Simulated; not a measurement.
# Li4Cr2ICl7, r2SCAN: a self-consistent calculation at fixed positions

Program: an electronic-structure code (development build), plane waves with its own PAW datasets. The cell is a crystal's, with a point defect. It was generated, and needn't be a real material.

## Input

Lengths are in Å, energies in eV and positions fractional. Keys for the starting density, mixing and convergence are left out.

```yaml
crystal:
  lattice:
    - [-7.340974, -0.050311, -0.026738]
    - [3.351838, -3.771835, 5.183089]
    - [-3.315311, 3.719243, 5.119643]
  atoms:
    - { symbol: Li, position: [0.76448, 0.81281, 0.807442] }
    - { symbol: Li, position: [0.242786, 0.188268, 0.193187] }
    - { symbol: Li, position: [0.005356, 0.509703, 0.495695] }
    - { symbol: Li, position: [0.500002, 0.494863, 0.502469] }
    - { symbol: Cr, position: [0.504672, 0.003798, 0.499633] }
    - { symbol: Cr, position: [0.997025, 0.489905, 0.997577] }
    - { symbol: I, position: [0.995568, 0.256231, 0.750902] }
    - { symbol: Cl, position: [0.503674, 0.75638, 0.259373] }
    - { symbol: Cl, position: [0.002083, 0.729245, 0.242366] }
    - { symbol: Cl, position: [0.492625, 0.245414, 0.739009] }
    - { symbol: Cl, position: [0.9908, 0.26082, 0.25582] }
    - { symbol: Cl, position: [0.498969, 0.249369, 0.261433] }
    - { symbol: Cl, position: [0.998958, 0.732394, 0.747138] }
    - { symbol: Cl, position: [0.492872, 0.737784, 0.74087] }
kpoints:
  mp_grid: { grid: [3, 3, 3], shift: [0.5, 0.0, 0.0] }
magnetization:
  spin_polarized: false
scf:
  occupations: { method: fermi_dirac, width: 0.0656 }
  lower_state_search: "off"
hamiltonian:
  pseudopotentials: { kind: paw }
  xc: r2scan
basis:
  ecutwfc: 500
```

## Result

- Free energy: -22713.8471 eV per cell, -1622.4177 eV per atom (its zero depends on the PAW datasets)
- Energy extrapolated to zero smearing: -22713.6806 eV per cell
- Valence electrons: 106
- k-points at the start of the run: 14
- Spin: not polarised

Electrons near each atom are the smooth valence density's integral over a sphere (radii in Å: Li 1.40, Cr 1.40, I 1.40, Cl 1.28). The spheres may overlap, only waves up to 11 Å⁻¹ are summed, and the values aren't ionic charges.

| Atom | Electrons |
|---|---|
| Li 1 | 3.53 |
| Li 2 | 3.41 |
| Li 3 | 2.86 |
| Li 4 | 2.77 |
| Cr 5 | 12.89 |
| Cr 6 | 13.10 |
| I 7 | 15.28 |
| Cl 8 | 6.23 |
| Cl 9 | 6.25 |
| Cl 10 | 6.24 |
| Cl 11 | 6.33 |
| Cl 12 | 6.32 |
| Cl 13 | 6.34 |
| Cl 14 | 6.29 |

Long-wave Fourier components of the smooth valence density, as its integral over the cell times exp(-iG·r), in electrons:

| h k l | d, Å | Re | Im |
|---|---|---|---|
| 0 1 0 | 6.113 | -5.48 | -9.82 |
| 0 0 1 | 6.053 | -4.64 | 8.89 |
| 1 -1 0 | 5.983 | -23.0 | 9.12 |
| 1 0 1 | 5.938 | 22.2 | 8.93 |
| 1 0 0 | 5.517 | 8.87 | 0.76 |
| 0 1 1 | 5.151 | -13.6 | -0.84 |
| 1 -1 1 | 5.011 | -8.16 | 0.74 |
| 0 1 -1 | 3.768 | -20.4 | 0.55 |
| 1 1 1 | 3.768 | 4.49 | -1.14 |
| 1 -1 -1 | 3.762 | 9.92 | 0.18 |
| 2 -1 1 | 3.654 | -28.0 | 0.06 |
| 1 -2 0 | 3.615 | -4.33 | -1.35 |
| 1 0 2 | 3.570 | -10.3 | 0.56 |
| 1 1 0 | 3.310 | -24.6 | -6.93 |

This state isn't known to be the ground state.
